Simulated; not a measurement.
# ZrO, PBE: a self-consistent calculation at fixed positions

Program: an electronic-structure code (development build), plane waves with its own PAW datasets. The cell is a known structure type with other elements put in, then strained and with its atoms displaced. It was generated, and needn't be a real material.

## Input

Lengths are in Å, energies in eV and positions fractional. Keys for the starting density, mixing and convergence are left out.

```yaml
crystal:
  lattice:
    - [0.027043, 2.436374, 2.357289]
    - [2.387778, 0.025795, 2.358537]
    - [2.344215, 2.394059, 0.069358]
  atoms:
    - { symbol: Zr, position: [0.945753, 0.926961, 0.1217] }
    - { symbol: O, position: [0.258466, 0.205257, 0.280494] }
kpoints:
  mp_grid: { grid: [7, 7, 7], shift: [0.5, 0.0, 0.0] }
magnetization:
  spin_polarized: false
scf:
  occupations: { method: gaussian, width: 0.09 }
  lower_state_search: "off"
hamiltonian:
  pseudopotentials: { kind: paw }
  xc: pbe
basis:
  ecutwfc: 420
```

## Result

- Free energy: -4752.5194 eV per cell, -2376.2597 eV per atom (its zero depends on the PAW datasets)
- Energy extrapolated to zero smearing: -4752.5162 eV per cell
- Valence electrons: 18
- k-points at the start of the run: 172
- Spin: not polarised

Electrons near each atom are the smooth valence density's integral over a sphere (radii in Å: Zr 1.40, O 0.95). The spheres may overlap, only waves up to 11 Å⁻¹ are summed, and the values aren't ionic charges.

| Atom | Electrons |
|---|---|
| Zr 1 | 10.74 |
| O 2 | 5.93 |

Long-wave Fourier components of the smooth valence density, as its integral over the cell times exp(-iG·r), in electrons:

| h k l | d, Å | Re | Im |
|---|---|---|---|
| 1 1 1 | 2.771 | 5.29 | 4.33 |
| 0 1 0 | 2.731 | 5.92 | -1.58 |
| 1 0 0 | 2.727 | 4.81 | -2.33 |
| 0 0 1 | 2.663 | 2.99 | -7.47 |
| 1 0 1 | 2.401 | 0.28 | -0.88 |
| 0 1 1 | 2.352 | 0.30 | -1.65 |
| 1 1 0 | 2.322 | -0.74 | 2.20 |
| 2 1 1 | 1.694 | 4.37 | 0.73 |
| 1 -1 0 | 1.687 | 4.31 | -1.03 |
| 1 2 1 | 1.678 | 4.07 | 1.72 |
| 1 1 2 | 1.674 | 3.89 | -1.77 |
| 0 1 -1 | 1.645 | 2.70 | 2.91 |
| 1 0 -1 | 1.628 | 3.06 | 2.02 |
| 2 1 2 | 1.454 | 0.78 | -2.12 |

This state isn't known to be the ground state.
